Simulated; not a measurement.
# Sr4Cr2N6, a composed functional: a self-consistent calculation at fixed positions

Program: an electronic-structure code (development build), plane waves with its own PAW datasets. The cell is strained, with displaced atoms. It was generated, and needn't be a real material.

## Input

Lengths are in Å, energies in eV and positions fractional. Keys for the starting density, mixing and convergence are left out.

```yaml
crystal:
  lattice:
    - [5.68021, -0.081236, -0.031471]
    - [2.475678, 5.284467, 0.080881]
    - [2.427776, 1.06391, 6.116562]
  atoms:
    - { symbol: Sr, position: [0.334218, 0.048546, 0.815156] }
    - { symbol: Sr, position: [0.676187, 0.956608, 0.172889] }
    - { symbol: Sr, position: [0.068676, 0.647119, 0.673205] }
    - { symbol: Sr, position: [0.910254, 0.300807, 0.332202] }
    - { symbol: Cr, position: [0.365143, 0.569692, 0.183734] }
    - { symbol: Cr, position: [0.666922, 0.426643, 0.811538] }
    - { symbol: "N", position: [0.130629, 0.829927, 0.224204] }
    - { symbol: "N", position: [0.879792, 0.133943, 0.743996] }
    - { symbol: "N", position: [0.331359, 0.42224, 0.961205] }
    - { symbol: "N", position: [0.705537, 0.591843, 0.003966] }
    - { symbol: "N", position: [0.40583, 0.327277, 0.416965] }
    - { symbol: "N", position: [0.571793, 0.654281, 0.59497] }
kpoints:
  mp_grid: { grid: [4, 4, 3], shift: [0.0, 0.0, 0.0] }
magnetization:
  spin_polarized: false
scf:
  occupations: { method: fermi_dirac }
  lower_state_search: "off"
hamiltonian:
  pseudopotentials: { kind: paw }
  xc: { exchange: r2scan, correlation: pbe }
basis:
  ecutwfc: 500
```

## Result

- Free energy: -23304.2684 eV per cell, -1942.0224 eV per atom (its zero depends on the PAW datasets)
- Energy extrapolated to zero smearing: -23304.2668 eV per cell
- Valence electrons: 98
- k-points at the start of the run: 26
- Spin: not polarised

Electrons near each atom are the smooth valence density's integral over a sphere (radii in Å: Sr 1.40, Cr 1.40, N 1.02). The spheres may overlap, only waves up to 11 Å⁻¹ are summed, and the values aren't ionic charges.

| Atom | Electrons |
|---|---|
| Sr 1 | 8.11 |
| Sr 2 | 8.12 |
| Sr 3 | 8.18 |
| Sr 4 | 8.10 |
| Cr 5 | 15.47 |
| Cr 6 | 15.45 |
| N 7 | 5.18 |
| N 8 | 4.95 |
| N 9 | 4.92 |
| N 10 | 4.95 |
| N 11 | 4.90 |
| N 12 | 4.90 |

Long-wave Fourier components of the smooth valence density, as its integral over the cell times exp(-iG·r), in electrons:

| h k l | d, Å | Re | Im |
|---|---|---|---|
| 0 0 1 | 6.109 | 10.8 | 1.96 |
| 0 1 0 | 5.219 | -21.6 | -0.92 |
| 1 0 0 | 4.995 | -12.8 | 2.09 |
| 1 1 1 | 4.554 | 14.7 | -3.00 |
| 1 0 1 | 4.491 | -18.1 | 1.81 |
| 1 1 0 | 4.434 | 18.1 | -0.31 |
| 0 1 1 | 4.413 | 3.00 | 0.37 |
| 0 1 -1 | 3.636 | -8.97 | 3.72 |
| 1 0 -1 | 3.447 | 0.39 | -0.29 |
| 1 1 2 | 3.176 | -3.50 | -0.32 |
| 1 -1 0 | 3.120 | 4.11 | 0.25 |
| 1 1 -1 | 3.055 | -7.49 | 2.42 |
| 0 0 2 | 3.055 | -21.2 | -0.82 |
| 1 0 2 | 2.979 | -8.21 | -0.69 |

This state isn't known to be the ground state.
